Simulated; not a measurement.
# Ba2B12, r2SCAN: a self-consistent calculation at fixed positions

Program: an electronic-structure code (development build), plane waves with its own PAW datasets. The cell is strained, with displaced atoms. It was generated, and needn't be a real material.

## Input

Lengths are in Å, energies in eV and positions fractional. Keys for the starting density, mixing and convergence are left out.

```yaml
crystal:
  lattice:
    - [4.428024, -0.109817, -4.294943]
    - [-0.037374, 4.306534, 0.072442]
    - [4.641612, 0.035068, 4.508531]
  atoms:
    - { symbol: Ba, position: [0.973755, 0.983792, 0.002968] }
    - { symbol: Ba, position: [0.509386, 0.019158, 0.477782] }
    - { symbol: B, position: [0.348346, 0.457855, 0.813829] }
    - { symbol: B, position: [0.865243, 0.53075, 0.33974] }
    - { symbol: B, position: [0.021195, 0.215017, 0.490177] }
    - { symbol: B, position: [0.463326, 0.183027, 0.999104] }
    - { symbol: B, position: [0.123617, 0.507279, 0.629808] }
    - { symbol: B, position: [0.670647, 0.499562, 0.117672] }
    - { symbol: B, position: [0.011505, 0.775579, 0.529989] }
    - { symbol: B, position: [0.489754, 0.77306, 0.004903] }
    - { symbol: B, position: [0.154954, 0.516853, 0.346546] }
    - { symbol: B, position: [0.669336, 0.50837, 0.862303] }
    - { symbol: B, position: [0.358065, 0.495856, 0.156958] }
    - { symbol: B, position: [0.838336, 0.505568, 0.626744] }
kpoints:
  mp_grid: { grid: [3, 4, 3], shift: [0.0, 0.5, 0.0] }
magnetization:
  spin_polarized: false
scf:
  occupations: { method: fermi_dirac }
  lower_state_search: "off"
hamiltonian:
  pseudopotentials: { kind: paw }
  xc: r2scan
basis:
  ecutwfc: 500
```

## Result

- Free energy: -13810.6030 eV per cell, -986.4716 eV per atom (its zero depends on the PAW datasets)
- Energy extrapolated to zero smearing: -13810.5980 eV per cell
- Valence electrons: 56
- k-points at the start of the run: 18
- Spin: not polarised

Electrons near each atom are the smooth valence density's integral over a sphere (radii in Å: Ba 1.40, B 1.15). The spheres may overlap, only waves up to 11 Å⁻¹ are summed, and the values aren't ionic charges.

| Atom | Electrons |
|---|---|
| Ba 1 | 7.41 |
| Ba 2 | 7.38 |
| B 3 | 2.78 |
| B 4 | 3.09 |
| B 5 | 3.21 |
| B 6 | 3.05 |
| B 7 | 3.65 |
| B 8 | 3.20 |
| B 9 | 3.57 |
| B 10 | 3.26 |
| B 11 | 3.33 |
| B 12 | 3.17 |
| B 13 | 3.18 |
| B 14 | 3.33 |

Long-wave Fourier components of the smooth valence density, as its integral over the cell times exp(-iG·r), in electrons:

| h k l | d, Å | Re | Im |
|---|---|---|---|
| 0 0 1 | 6.468 | -0.29 | -1.07 |
| 1 0 0 | 6.163 | 0.73 | 0.95 |
| 1 0 1 | 4.530 | -3.10 | 2.05 |
| 1 0 -1 | 4.396 | -2.72 | 0.69 |
| 0 1 0 | 4.304 | -3.31 | 0.40 |
| 0 1 1 | 3.603 | 0.91 | 0.11 |
| 1 -1 0 | 3.590 | 0.02 | -1.25 |
| 0 1 -1 | 3.564 | 0.48 | 1.16 |
| 1 1 0 | 3.470 | -1.86 | 1.66 |
| 0 0 2 | 3.234 | 10.7 | -0.27 |
| 1 -1 1 | 3.149 | 11.0 | 0.87 |
| 1 -1 -1 | 3.129 | 9.64 | -0.91 |
| 1 1 1 | 3.093 | 9.35 | -0.39 |
| 2 0 0 | 3.082 | 8.78 | 1.23 |

This state isn't known to be the ground state.
